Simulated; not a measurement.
# F6NaBiCs2, a composed functional: a self-consistent calculation at fixed positions

Program: an electronic-structure code (development build), plane waves with its own PAW datasets. The cell is strained, with displaced atoms. It was generated, and needn't be a real material.

## Input

Lengths are in Å, energies in eV and positions fractional. Keys for the starting density, mixing and convergence are left out.

```yaml
crystal:
  lattice:
    - [0.152314, 4.493265, 4.377305]
    - [4.448579, -0.034173, 4.563791]
    - [4.408553, 4.639725, 0.005854]
  atoms:
    - { symbol: F, position: [0.754744, 0.246083, 0.275408] }
    - { symbol: F, position: [0.240881, 0.741368, 0.287181] }
    - { symbol: F, position: [0.228382, 0.743769, 0.736353] }
    - { symbol: F, position: [0.720769, 0.261637, 0.771903] }
    - { symbol: F, position: [0.270753, 0.268401, 0.716482] }
    - { symbol: F, position: [0.757358, 0.783923, 0.210763] }
    - { symbol: Na, position: [0.510041, 0.518314, 0.482225] }
    - { symbol: Bi, position: [0.926631, 0.021941, 0.997474] }
    - { symbol: Cs, position: [0.282074, 0.239652, 0.226998] }
    - { symbol: Cs, position: [0.826082, 0.727431, 0.780515] }
kpoints:
  mp_grid: { grid: [4, 4, 4], shift: [0.5, 0.0, 0.5] }
magnetization:
  spin_polarized: false
scf:
  occupations: { method: cold, width: 0.0132 }
  lower_state_search: "off"
hamiltonian:
  pseudopotentials: { kind: paw }
  xc:
    exchange: { pbe: { weight: 1.0, kappa: 1.02, mu: 0.2321 } }
    correlation: { pbe: { weight: 1.0, beta: 0.0627 } }
basis:
  ecutwfc: 420
```

## Result

- Free energy: -30165.8689 eV per cell, -3016.5869 eV per atom (its zero depends on the PAW datasets)
- Energy extrapolated to zero smearing: -30165.8689 eV per cell
- Valence electrons: 84
- k-points at the start of the run: 32
- Spin: not polarised

Electrons near each atom are the smooth valence density's integral over a sphere (radii in Å: F 0.96, Na 1.40, Bi 1.40, Cs 1.40). The spheres may overlap, only waves up to 11 Å⁻¹ are summed, and the values aren't ionic charges.

| Atom | Electrons |
|---|---|
| F 1 | 6.71 |
| F 2 | 6.69 |
| F 3 | 6.73 |
| F 4 | 6.78 |
| F 5 | 6.69 |
| F 6 | 6.86 |
| Na 7 | 8.72 |
| Bi 8 | 13.15 |
| Cs 9 | 6.74 |
| Cs 10 | 6.79 |

Long-wave Fourier components of the smooth valence density, as its integral over the cell times exp(-iG·r), in electrons:

| h k l | d, Å | Re | Im |
|---|---|---|---|
| 0 1 0 | 5.254 | 2.81 | -0.83 |
| 1 1 1 | 5.206 | -3.69 | 4.60 |
| 0 0 1 | 5.186 | 3.60 | -0.41 |
| 1 0 0 | 4.969 | 3.47 | 4.60 |
| 1 0 1 | 4.580 | 20.1 | 11.8 |
| 1 1 0 | 4.462 | 20.4 | 10.1 |
| 0 1 1 | 4.348 | 20.3 | -3.65 |
| 0 1 -1 | 3.263 | 11.5 | 1.18 |
| 1 1 2 | 3.196 | 9.93 | 6.62 |
| 1 2 1 | 3.185 | 10.4 | -0.35 |
| 2 1 1 | 3.133 | 5.77 | 3.39 |
| 1 -1 0 | 3.112 | 8.12 | 1.40 |
| 1 0 -1 | 3.047 | 8.71 | 6.19 |
| 1 0 2 | 2.782 | -3.13 | 3.34 |

This state isn't known to be the ground state.
